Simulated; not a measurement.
# SeNa2GaHGeCa, PBE: a self-consistent calculation at fixed positions

Program: an electronic-structure code (development build), plane waves with its own PAW datasets. The cell is a stack of two films. It was generated, and needn't be a real material.

## Input

Lengths are in Å, energies in eV and positions fractional. Keys for the starting density, mixing and convergence are left out.

```yaml
crystal:
  lattice:
    - [4.382891, -0.039182, -0.008089]
    - [0.042016, -4.894735, 0.030925]
    - [-0.013447, -0.047941, 7.651293]
  atoms:
    - { symbol: Se, position: [0.081779, 0.055872, 0.122067] }
    - { symbol: Na, position: [0.085476, 0.560457, 0.373524] }
    - { symbol: Na, position: [0.584728, 0.065968, 0.364515] }
    - { symbol: Ga, position: [0.753275, 0.760856, 0.587731] }
    - { symbol: H, position: [0.754405, 0.135108, 0.591397] }
    - { symbol: Ge, position: [0.757466, 0.631726, 0.888389] }
    - { symbol: Ca, position: [0.250408, 0.207946, 0.739124] }
kpoints:
  mp_grid: { grid: [4, 4, 3], shift: [0.0, 0.5, 0.5] }
magnetization:
  spin_polarized: false
scf:
  occupations: { method: fermi_dirac, width: 0.0209 }
  lower_state_search: "off"
hamiltonian:
  pseudopotentials: { kind: paw }
  xc: pbe
basis:
  ecutwfc: 420
```

## Result

- Free energy: -18352.5714 eV per cell, -2621.7959 eV per atom (its zero depends on the PAW datasets)
- Energy extrapolated to zero smearing: -18352.5688 eV per cell
- Valence electrons: 72
- k-points at the start of the run: 24
- Spin: not polarised

Electrons near each atom are the smooth valence density's integral over a sphere (radii in Å: Se 1.40, Na 1.40, Ga 1.40, H 0.66, Ge 1.40, Ca 1.40). The spheres may overlap, only waves up to 11 Å⁻¹ are summed, and the values aren't ionic charges.

| Atom | Electrons |
|---|---|
| Se 1 | 14.88 |
| Na 2 | 8.39 |
| Na 3 | 8.51 |
| Ga 4 | 12.19 |
| H 5 | 0.65 |
| Ge 6 | 12.65 |
| Ca 7 | 8.37 |

Long-wave Fourier components of the smooth valence density, as its integral over the cell times exp(-iG·r), in electrons:

| h k l | d, Å | Re | Im |
|---|---|---|---|
| 0 0 1 | 7.651 | -2.28 | 1.35 |
| 0 1 0 | 4.894 | 8.12 | 7.06 |
| 1 0 0 | 4.382 | 12.3 | 9.46 |
| 0 1 1 | 4.146 | -5.15 | -16.1 |
| 0 1 -1 | 4.099 | 9.26 | 6.07 |
| 0 0 2 | 3.825 | -0.44 | 1.78 |
| 1 0 -1 | 3.809 | 18.0 | 1.87 |
| 1 0 1 | 3.797 | -2.59 | -11.8 |
| 1 1 0 | 3.294 | -23.1 | -4.55 |
| 1 -1 0 | 3.237 | 19.2 | -7.67 |
| 0 1 2 | 3.033 | -6.23 | -7.49 |
| 1 1 1 | 3.031 | 19.3 | -32.9 |
| 1 1 -1 | 3.019 | 5.69 | -5.20 |
| 0 1 -2 | 2.996 | 1.17 | 28.3 |

This state isn't known to be the ground state.
